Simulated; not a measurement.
# Ge2Au2Y2, a composed functional: a self-consistent calculation at fixed positions

Program: an electronic-structure code (development build), plane waves with its own PAW datasets. The cell is strained, with displaced atoms. It was generated, and needn't be a real material.

## Input

Lengths are in Å, energies in eV and positions fractional. Keys for the starting density, mixing and convergence are left out.

```yaml
crystal:
  lattice:
    - [2.256409, 3.90914, 0.000582]
    - [-2.257949, 3.91003, -0.000777]
    - [0.002251, -0.000187, 7.486934]
  atoms:
    - { symbol: Ge, position: [0.312364, 0.467622, 0.812554] }
    - { symbol: Ge, position: [0.65734, 0.728825, 0.350389] }
    - { symbol: Au, position: [0.28233, 0.401361, 0.224286] }
    - { symbol: Au, position: [0.620906, 0.719258, 0.725834] }
    - { symbol: "Y", position: [0.002782, 0.954619, 0.022843] }
    - { symbol: "Y", position: [0.973031, 0.000469, 0.538252] }
kpoints:
  mp_grid: { grid: [3, 3, 2], shift: [0, 0, 0] }
magnetization:
  spin_polarized: false
scf:
  occupations: { method: fermi_dirac }
hamiltonian:
  pseudopotentials: { kind: paw }
  xc:
    exchange: pbe
    correlation: pbe
    exx: [{ coeff: 0.195, omega: 0.974 }, { coeff: 0.045 }]
basis:
  ecutwfc: 420
```

## Result

The hybrid ran on the mesh above. Its free energy and density were then corrected to a 5×5×3 mesh, by adding the change that a PBE run showed between the two meshes.

- Free energy: -42596.1897 eV per cell, -7099.3649 eV per atom (its zero depends on the PAW datasets)
- Valence electrons: 88
- k-points at the start of the run: 10
- Spin: not polarised

Electrons near each atom are the smooth valence density's integral over a sphere (radii in Å: Ge 1.40, Au 1.40, Y 1.40). The spheres may overlap, only waves up to 11 Å⁻¹ are summed, and the values aren't ionic charges.

| Atom | Electrons |
|---|---|
| Ge 1 | 13.29 |
| Ge 2 | 12.99 |
| Au 3 | 17.94 |
| Au 4 | 18.08 |
| Y 5 | 8.98 |
| Y 6 | 8.93 |

Long-wave Fourier components of the smooth valence density, as the integral over the cell of the density times exp(-iG·r), in electrons:

| h k l | d, Å | Re | Im |
|---|---|---|---|
| 0 0 1 | 7.487 | -2.35 | 2.42 |
| 0 1 0 | 3.910 | -13.3 | 16.3 |
| 1 1 0 | 3.910 | -6.41 | 7.63 |
| 1 0 0 | 3.909 | -9.99 | -4.14 |
| 0 0 2 | 3.744 | -25.1 | 4.63 |
| 0 1 -1 | 3.467 | 5.03 | -8.75 |
| 1 0 1 | 3.466 | -2.81 | -18.8 |
| 1 1 -1 | 3.466 | -2.12 | 5.21 |
| 1 1 1 | 3.466 | 13.4 | 19.3 |
| 0 1 1 | 3.465 | -14.4 | -8.02 |
| 1 0 -1 | 3.464 | 8.98 | -8.18 |
| 0 1 -2 | 2.705 | 30.8 | 3.17 |
| 1 0 2 | 2.704 | 19.6 | -0.54 |
| 1 1 -2 | 2.704 | 18.1 | 2.38 |

This state isn't known to be the ground state.
